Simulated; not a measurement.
# NiTiSb, r2SCAN: a self-consistent calculation at fixed positions

Program: an electronic-structure code (development build), plane waves with its own PAW datasets. The cell matches entry 1539550 of the Crystallography Open Database, at 1.019 times its volume per atom.

## Input

Lengths are in Å, energies in eV and positions fractional. Keys for the starting density, mixing and convergence are left out.

```yaml
crystal:
  lattice:
    - [0.0, 2.957747, 2.957747]
    - [2.957747, 0.0, 2.957747]
    - [2.957747, 2.957747, 0.0]
  atoms:
    - { symbol: Ni, position: [0.0, 0.0, 0.0] }
    - { symbol: Ti, position: [0.25, 0.25, 0.25] }
    - { symbol: Sb, position: [0.75, 0.75, 0.75] }
kpoints:
  mp_grid: { grid: [5, 5, 5], shift: [0.0, 0.0, 0.0] }
magnetization:
  spin_polarized: false
scf:
  occupations: { method: fermi_dirac, width: 0.1028 }
  lower_state_search: "off"
hamiltonian:
  pseudopotentials: { kind: paw }
  xc: r2scan
basis:
  ecutwfc: 500
```

## Result

- Free energy: -14850.5153 eV per cell, -4950.1718 eV per atom (its zero depends on the PAW datasets)
- Energy extrapolated to zero smearing: -14850.4664 eV per cell
- Valence electrons: 45
- k-points at the start of the run: 10
- Spin: not polarised

Electrons near each atom are the smooth valence density's integral over a sphere (radii in Å: Ni 1.38, Ti 1.40, Sb 1.40). The spheres may overlap, only waves up to 11 Å⁻¹ are summed, and the values aren't ionic charges.

| Atom | Electrons |
|---|---|
| Ni 1 | 18.19 |
| Ti 2 | 10.94 |
| Sb 3 | 13.47 |

Long-wave Fourier components of the smooth valence density, as its integral over the cell times exp(-iG·r), in electrons:

| h k l | d, Å | Re | Im |
|---|---|---|---|
| 0 0 1 | 3.415 | 14.5 | 1.83 |
| 0 1 0 | 3.415 | 14.5 | 1.83 |
| 1 0 0 | 3.415 | 14.5 | 1.83 |
| 1 1 1 | 3.415 | 14.5 | -1.83 |
| 0 1 1 | 2.958 | -2.36 | 0.00 |
| 1 0 1 | 2.958 | -2.36 | 0.00 |
| 1 1 0 | 2.958 | -2.36 | 0.00 |
| 0 1 -1 | 2.091 | 22.1 | 0.00 |
| 1 0 -1 | 2.091 | 22.1 | 0.00 |
| 1 1 2 | 2.091 | 22.1 | 0.00 |
| 1 2 1 | 2.091 | 22.1 | 0.00 |
| 1 -1 0 | 2.091 | 22.1 | 0.00 |
| 2 1 1 | 2.091 | 22.1 | 0.00 |
| 0 1 2 | 1.784 | 9.35 | -0.93 |

This state isn't known to be the ground state.
